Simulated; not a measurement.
# C4O10H4Cs7Au5, PBE: a self-consistent calculation at fixed positions

Program: an electronic-structure code (development build), plane waves with its own PAW datasets. The cell is a stack of two films. It was generated, and needn't be a real material.

## Input

Lengths are in Å, energies in eV and positions fractional. Keys for the starting density, mixing and convergence are left out.

```yaml
crystal:
  lattice:
    - [5.53561, 0.106308, 0.070034]
    - [-2.798494, -9.168188, 0.151715]
    - [0.172817, -0.290918, 14.109826]
  atoms:
    - { symbol: C, position: [0.954914, 0.44637, 0.110221] }
    - { symbol: C, position: [0.658022, 0.949515, 0.113197] }
    - { symbol: C, position: [0.644155, 0.431319, 0.11322] }
    - { symbol: C, position: [0.955893, 0.937066, 0.115596] }
    - { symbol: O, position: [0.997977, 0.305298, 0.099604] }
    - { symbol: O, position: [0.555192, 0.940208, 0.178017] }
    - { symbol: O, position: [0.613106, 0.57093, 0.128352] }
    - { symbol: O, position: [0.048244, 0.935203, 0.056156] }
    - { symbol: O, position: [0.094283, 0.591538, 0.130769] }
    - { symbol: O, position: [0.567384, 0.923759, 0.039598] }
    - { symbol: O, position: [0.515956, 0.292562, 0.095519] }
    - { symbol: O, position: [0.034306, 0.93864, 0.185413] }
    - { symbol: H, position: [0.259951, 0.287924, 0.098858] }
    - { symbol: H, position: [0.29611, 0.944965, 0.184488] }
    - { symbol: H, position: [0.359477, 0.585883, 0.132531] }
    - { symbol: H, position: [0.317539, 0.936014, 0.045782] }
    - { symbol: Cs, position: [0.122686, 0.023049, 0.715111] }
    - { symbol: Cs, position: [0.681071, 0.15807, 0.923824] }
    - { symbol: Cs, position: [0.539155, 0.88594, 0.51245] }
    - { symbol: Au, position: [0.494496, 0.793875, 0.827557] }
    - { symbol: Au, position: [0.733607, 0.252568, 0.610157] }
    - { symbol: Au, position: [0.891551, 0.56426, 0.934037] }
    - { symbol: Au, position: [0.354026, 0.492831, 0.49287] }
    - { symbol: Cs, position: [0.167091, 0.147031, 0.400762] }
    - { symbol: Cs, position: [0.305484, 0.408159, 0.794233] }
    - { symbol: Cs, position: [0.814469, 0.430832, 0.321398] }
    - { symbol: Cs, position: [0.925667, 0.633752, 0.64087] }
    - { symbol: O, position: [0.048615, 0.887691, 0.512997] }
    - { symbol: O, position: [0.197721, 0.155224, 0.911148] }
    - { symbol: Au, position: [0.005052, 0.790108, 0.366631] }
kpoints:
  mp_grid: { grid: [4, 2, 2], shift: [0.0, 0.5, 0.5] }
magnetization:
  spin_polarized: false
scf:
  occupations: { method: fermi_dirac }
  lower_state_search: "off"
hamiltonian:
  pseudopotentials: { kind: paw }
  xc: pbe
basis:
  ecutwfc: 420
```

## Result

- Free energy: -112162.1883 eV per cell, -3738.7396 eV per atom (its zero depends on the PAW datasets)
- Energy extrapolated to zero smearing: -112162.0700 eV per cell
- Valence electrons: 238
- k-points at the start of the run: 8
- Spin: not polarised

Electrons near each atom are the smooth valence density's integral over a sphere (radii in Å: C 1.06, O 0.95, H 0.66, Cs 1.40, Au 1.40). The spheres may overlap, only waves up to 11 Å⁻¹ are summed, and the values aren't ionic charges.

| Atom | Electrons |
|---|---|
| C 1 | 4.31 |
| C 2 | 7.01 |
| C 3 | 4.60 |
| C 4 | 7.93 |
| O 5 | 5.64 |
| O 6 | 6.35 |
| O 7 | 5.67 |
| O 8 | 6.54 |
| O 9 | 5.68 |
| O 10 | 6.13 |
| O 11 | 5.79 |
| O 12 | 6.31 |
| H 13 | 0.50 |
| H 14 | 0.51 |
| H 15 | 0.49 |
| H 16 | 0.50 |
| Cs 17 | 6.69 |
| Cs 18 | 6.73 |
| Cs 19 | 6.73 |
| Au 20 | 17.70 |
| Au 21 | 17.74 |
| Au 22 | 17.66 |
| Au 23 | 17.75 |
| Cs 24 | 6.70 |
| Cs 25 | 6.70 |
| Cs 26 | 6.69 |
| Cs 27 | 6.70 |
| O 28 | 5.50 |
| O 29 | 5.41 |
| Au 30 | 17.69 |

Long-wave Fourier components of the smooth valence density, as its integral over the cell times exp(-iG·r), in electrons:

| h k l | d, Å | Re | Im |
|---|---|---|---|
| 0 0 1 | 14.097 | 11.8 | -2.30 |
| 0 1 0 | 9.107 | -5.48 | 15.6 |
| 0 1 1 | 7.799 | 11.5 | -1.65 |
| 0 1 -1 | 7.508 | -5.80 | 5.48 |
| 0 0 2 | 7.049 | 32.0 | -9.57 |
| 0 1 2 | 5.690 | -38.5 | -11.1 |
| 0 1 -2 | 5.465 | 14.2 | -4.41 |
| 1 -1 0 | 5.330 | -6.18 | -15.9 |
| 1 0 0 | 5.261 | 15.2 | 12.0 |
| 1 -1 1 | 5.006 | -29.3 | -11.6 |
| 1 0 1 | 4.988 | -4.04 | -6.75 |
| 1 -1 -1 | 4.965 | 5.98 | 12.5 |
| 1 0 -1 | 4.871 | -1.66 | 36.0 |
| 0 0 3 | 4.699 | -27.5 | -14.1 |

This state isn't known to be the ground state.
